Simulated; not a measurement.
# Cd2Sb2Ca, r2SCANh: a self-consistent calculation at fixed positions

Program: an electronic-structure code (development build), plane waves with its own PAW datasets. The cell matches entry 7221360 of the Crystallography Open Database, at 1.013 times its volume per atom.

## Input

Lengths are in Å, energies in eV and positions fractional. Keys for the starting density, mixing and convergence are left out.

```yaml
crystal:
  lattice:
    - [2.334288, 4.043103, 0.0]
    - [-2.334288, 4.043103, 0.0]
    - [0.0, 0.0, 7.62899]
  atoms:
    - { symbol: Cd, position: [0.3333, 0.3334, 0.6297] }
    - { symbol: Cd, position: [0.6667, 0.6666, 0.3703] }
    - { symbol: Sb, position: [0.3333, 0.3334, 0.2387] }
    - { symbol: Sb, position: [0.6667, 0.6666, 0.7613] }
    - { symbol: Ca, position: [0.0, 0.0, 0.0] }
kpoints:
  mp_grid: { grid: [3, 3, 1], shift: [0, 0, 0] }
magnetization:
  spin_polarized: false
scf:
  occupations: { method: fermi_dirac }
hamiltonian:
  pseudopotentials: { kind: paw }
  xc: r2scanh
basis:
  ecutwfc: 500
```

## Result

The hybrid ran on the mesh above. Its free energy and density were then corrected to a 5×5×3 mesh, by adding the change that an r2SCAN run showed between the two meshes.

- Free energy: -31358.9769 eV per cell, -6271.7954 eV per atom (its zero depends on the PAW datasets)
- Valence electrons: 80
- k-points at the start of the run: 4
- Spin: not polarised

Electrons near each atom are the smooth valence density's integral over a sphere (radii in Å: Cd 1.40, Sb 1.40, Ca 1.40). The spheres may overlap, only waves up to 11 Å⁻¹ are summed, and the values aren't ionic charges.

| Atom | Electrons |
|---|---|
| Cd 1 | 18.69 |
| Cd 2 | 18.69 |
| Sb 3 | 13.25 |
| Sb 4 | 13.25 |
| Ca 5 | 8.33 |

Long-wave Fourier components of the smooth valence density, as its integral over the cell times exp(-iG·r), in electrons:

| h k l | d, Å | Re | Im |
|---|---|---|---|
| 0 0 1 | 7.629 | -14.8 | 0.00 |
| 0 1 0 | 4.043 | -20.0 | 0.00 |
| 1 0 0 | 4.043 | -20.0 | 0.00 |
| 1 1 0 | 4.043 | -20.0 | 0.00 |
| 0 0 2 | 3.814 | -16.3 | 0.00 |
| 0 1 1 | 3.572 | 16.9 | 0.00 |
| 0 1 -1 | 3.572 | 14.6 | 0.00 |
| 1 0 1 | 3.572 | 16.9 | 0.00 |
| 1 0 -1 | 3.572 | 14.6 | 0.00 |
| 1 1 1 | 3.572 | 14.6 | 0.00 |
| 1 1 -1 | 3.572 | 16.9 | 0.00 |
| 0 1 2 | 2.775 | -9.87 | 0.00 |
| 0 1 -2 | 2.775 | 38.2 | 0.00 |
| 1 0 2 | 2.775 | -9.89 | 0.00 |

This state isn't known to be the ground state.
